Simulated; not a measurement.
# V2Cl2O2, PBEsol +U: a self-consistent calculation at fixed positions

Program: an electronic-structure code (development build), plane waves with its own PAW datasets. The cell matches entry 2106692 of the Crystallography Open Database, at 1.009 times its volume per atom.

## Input

Lengths are in Å, energies in eV and positions fractional. Keys for the starting density, mixing and convergence are left out.

```yaml
crystal:
  lattice:
    - [3.791427, 0.0, 0.0]
    - [0.0, 3.309976, 0.0]
    - [0.0, 0.0, 7.933912]
  atoms:
    - { symbol: V, position: [0.0, 0.5, 0.1148] }
    - { symbol: V, position: [0.5, 0.0, 0.8852] }
    - { symbol: Cl, position: [0.0, 0.0, 0.3279] }
    - { symbol: Cl, position: [0.5, 0.5, 0.6721] }
    - { symbol: O, position: [0.0, 0.0, 0.9542] }
    - { symbol: O, position: [0.5, 0.5, 0.0458] }
kpoints:
  mp_grid: { grid: [5, 5, 3], shift: [0.5, 0.0, 0.0] }
magnetization:
  spin_polarized: true
scf:
  occupations: { method: fermi_dirac }
hamiltonian:
  pseudopotentials: { kind: paw }
  xc: pbesol
  hubbard:
    projectors: all-electron-ortho-atomic
    sites:
      - { species: V, l: d, u_eff: 5.01 }
      - { species: O, l: p, u_eff: 4.75 }
    double_counting: amf
basis:
  ecutwfc: 420
```

## Result

- Free energy: -9023.7614 eV per cell, -1503.9602 eV per atom (its zero depends on the PAW datasets)
- Energy extrapolated to zero smearing: -9023.7614 eV per cell
- Valence electrons: 52
- k-points at the start of the run: 38 (the crystal's symmetry wasn't imposed)
- Spin: collinear, with every site's spin moment under 0.01 μB

Electrons near each atom are the smooth valence density's integral over a sphere (radii in Å: V 1.40, Cl 1.28, O 0.95). The spheres may overlap, only waves up to 11 Å⁻¹ are summed, and the values aren't ionic charges.

| Atom | Electrons |
|---|---|
| V 1 | 12.55 |
| V 2 | 12.55 |
| Cl 3 | 6.26 |
| Cl 4 | 6.26 |
| O 5 | 5.76 |
| O 6 | 5.76 |

Long-wave Fourier components of the smooth valence density, as its integral over the cell times exp(-iG·r), in electrons:

| h k l | d, Å | Re | Im |
|---|---|---|---|
| 0 0 1 | 7.934 | 23.0 | 0.00 |
| 0 0 2 | 3.967 | 5.78 | 0.00 |
| 1 0 1 | 3.421 | 0.00 | -16.4 |
| 1 0 -1 | 3.421 | 0.00 | 16.4 |
| 0 1 1 | 3.055 | 0.00 | 7.09 |
| 0 1 -1 | 3.055 | 0.00 | -7.09 |
| 1 0 2 | 2.741 | 0.00 | -5.85 |
| 1 0 -2 | 2.741 | 0.00 | 5.85 |
| 0 0 3 | 2.645 | 2.60 | 0.00 |
| 0 1 2 | 2.542 | 0.00 | 23.0 |
| 0 1 -2 | 2.542 | 0.00 | -23.0 |
| 1 1 0 | 2.494 | -1.43 | 0.00 |
| 1 -1 0 | 2.494 | -1.43 | 0.00 |
| 1 1 1 | 2.379 | -5.25 | 0.00 |

This state isn't known to be the ground state.
